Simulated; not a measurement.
# Ag2Mn4Au4, r2SCAN: a self-consistent calculation at fixed positions

Program: an electronic-structure code (development build), plane waves with its own PAW datasets. The cell is a known structure type with other elements put in, at an estimated volume. It was generated, and needn't be a real material.

## Input

Lengths are in Å, energies in eV and positions fractional. Keys for the starting density, mixing and convergence are left out.

```yaml
crystal:
  lattice:
    - [7.012855, 0.0, 0.0]
    - [0.0, 7.012855, 0.0]
    - [0.0, 0.0, 3.344097]
  atoms:
    - { symbol: Ag, position: [0.0, 0.0, 0.0] }
    - { symbol: Ag, position: [0.5, 0.5, 0.0] }
    - { symbol: Mn, position: [0.1703, 0.6703, 0.5] }
    - { symbol: Mn, position: [0.3297, 0.1703, 0.5] }
    - { symbol: Mn, position: [0.8297, 0.3297, 0.5] }
    - { symbol: Mn, position: [0.6703, 0.8297, 0.5] }
    - { symbol: Au, position: [0.3717, 0.8717, 0.0] }
    - { symbol: Au, position: [0.1283, 0.3717, 0.0] }
    - { symbol: Au, position: [0.6283, 0.1283, 0.0] }
    - { symbol: Au, position: [0.8717, 0.6283, 0.0] }
kpoints:
  mp_grid: { grid: [3, 3, 5], shift: [0.5, 0.5, 0.0] }
magnetization:
  spin_polarized: false
scf:
  occupations: { method: cold, width: 0.0787 }
  lower_state_search: "off"
hamiltonian:
  pseudopotentials: { kind: paw }
  xc: r2scan
basis:
  ecutwfc: 500
```

## Result

- Free energy: -83466.4433 eV per cell, -8346.6443 eV per atom (its zero depends on the PAW datasets)
- Energy extrapolated to zero smearing: -83466.4394 eV per cell
- Valence electrons: 174
- k-points at the start of the run: 9
- Spin: not polarised

Electrons near each atom are the smooth valence density's integral over a sphere (radii in Å: Ag 1.40, Mn 1.40, Au 1.40). The spheres may overlap, only waves up to 11 Å⁻¹ are summed, and the values aren't ionic charges.

| Atom | Electrons |
|---|---|
| Ag 1 | 18.11 |
| Ag 2 | 18.11 |
| Mn 3 | 14.30 |
| Mn 4 | 14.30 |
| Mn 5 | 14.30 |
| Mn 6 | 14.30 |
| Au 7 | 18.13 |
| Au 8 | 18.13 |
| Au 9 | 18.13 |
| Au 10 | 18.13 |

Long-wave Fourier components of the smooth valence density, as its integral over the cell times exp(-iG·r), in electrons:

| h k l | d, Å | Re | Im |
|---|---|---|---|
| 1 1 0 | 4.959 | -9.71 | 0.00 |
| 1 -1 0 | 4.959 | -9.71 | 0.00 |
| 0 2 0 | 3.506 | 1.36 | 0.00 |
| 2 0 0 | 3.506 | 1.36 | 0.00 |
| 0 0 1 | 3.344 | 34.1 | 0.00 |
| 1 2 0 | 3.136 | 3.58 | 0.00 |
| 1 -2 0 | 3.136 | -3.58 | 0.00 |
| 2 1 0 | 3.136 | -3.58 | 0.00 |
| 2 -1 0 | 3.136 | 3.58 | 0.00 |
| 1 1 1 | 2.773 | 12.1 | 0.00 |
| 1 1 -1 | 2.773 | 12.1 | 0.00 |
| 1 -1 1 | 2.773 | 12.1 | 0.00 |
| 1 -1 -1 | 2.773 | 12.1 | 0.00 |
| 2 2 0 | 2.479 | 32.1 | 0.00 |

This state isn't known to be the ground state.
